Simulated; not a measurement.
# Ca7S8, PBE: a self-consistent calculation at fixed positions

Program: an electronic-structure code (development build), plane waves with its own PAW datasets. The cell is a crystal's, with a point defect. It was generated, and needn't be a real material.

## Input

Lengths are in Å, energies in eV and positions fractional. Keys for the starting density, mixing and convergence are left out.

```yaml
crystal:
  lattice:
    - [0.0, 5.74288093, 5.74288093]
    - [5.74288093, 0.0, 5.74288093]
    - [5.74288093, 5.74288093, 0.0]
  atoms:
    - { symbol: Ca, position: [0.0, 0.0, 0.5] }
    - { symbol: Ca, position: [0.0, 0.5, 0.0] }
    - { symbol: Ca, position: [0.0, 0.5, 0.5] }
    - { symbol: Ca, position: [0.5, 0.0, 0.0] }
    - { symbol: Ca, position: [0.5, 0.0, 0.5] }
    - { symbol: Ca, position: [0.5, 0.5, 0.0] }
    - { symbol: Ca, position: [0.5, 0.5, 0.5] }
    - { symbol: S, position: [0.25, 0.25, 0.25] }
    - { symbol: S, position: [0.25, 0.25, 0.75], spin: 0.3333 }
    - { symbol: S, position: [0.25, 0.75, 0.25], spin: 0.3333 }
    - { symbol: S, position: [0.25, 0.75, 0.75], spin: 0.3333 }
    - { symbol: S, position: [0.75, 0.25, 0.25], spin: 0.3333 }
    - { symbol: S, position: [0.75, 0.25, 0.75], spin: 0.3333 }
    - { symbol: S, position: [0.75, 0.75, 0.25], spin: 0.3333 }
    - { symbol: S, position: [0.75, 0.75, 0.75] }
kpoints:
  mp_grid: { grid: [3, 3, 3], shift: [0.0, 0.0, 0.0] }
magnetization:
  spin_polarized: true
scf:
  occupations: { method: gaussian, width: 0.0604 }
hamiltonian:
  pseudopotentials: { kind: paw }
  xc: pbe
basis:
  ecutwfc: 420
```

## Result

- Free energy: -19961.8593 eV per cell, -1330.7906 eV per atom (its zero depends on the PAW datasets)
- Energy extrapolated to zero smearing: -19961.8514 eV per cell
- Valence electrons: 118
- k-points at the start of the run: 4
- Spin: collinear
- Total spin moment of the cell: about 1.2 μB

Electrons near each atom are the smooth valence density's integral over a sphere (radii in Å: Ca 1.40, S 1.32). The spheres may overlap, only waves up to 11 Å⁻¹ are summed, and the values aren't ionic charges. The spin moments are the program's own, from other spheres that don't overlap.

| Atom | Electrons | Spin moment, μB |
|---|---|---|
| Ca 1 | 8.43 | 0.00 |
| Ca 2 | 8.43 | 0.00 |
| Ca 3 | 8.43 | 0.00 |
| Ca 4 | 8.43 | 0.00 |
| Ca 5 | 8.43 | 0.00 |
| Ca 6 | 8.43 | 0.00 |
| Ca 7 | 8.47 | 0.01 |
| S 8 | 5.37 | 0.01 |
| S 9 | 5.27 | 0.15 |
| S 10 | 5.27 | 0.15 |
| S 11 | 5.27 | 0.15 |
| S 12 | 5.27 | 0.15 |
| S 13 | 5.27 | 0.15 |
| S 14 | 5.27 | 0.15 |
| S 15 | 5.37 | 0.01 |

Long-wave Fourier components of the smooth valence density, as its integral over the cell times exp(-iG·r), in electrons:

| h k l | d, Å | Re | Im |
|---|---|---|---|
| 1 1 1 | 6.631 | -8.46 | 0.00 |
| 0 0 1 | 6.631 | -8.46 | 0.00 |
| 0 1 0 | 6.631 | -8.46 | 0.00 |
| 1 0 0 | 6.631 | -8.46 | 0.00 |
| 0 1 1 | 5.743 | -8.02 | 0.00 |
| 1 0 1 | 5.743 | -8.02 | 0.00 |
| 1 1 0 | 5.743 | -8.02 | 0.00 |
| 1 1 2 | 4.061 | -6.77 | 0.00 |
| 1 2 1 | 4.061 | -6.77 | 0.00 |
| 1 -1 0 | 4.061 | -6.77 | 0.00 |
| 2 1 1 | 4.061 | -6.77 | 0.00 |
| 0 1 -1 | 4.061 | -6.77 | 0.00 |
| 1 0 -1 | 4.061 | -6.77 | 0.00 |
| 0 1 2 | 3.463 | -6.18 | 0.00 |

This state isn't known to be the ground state.
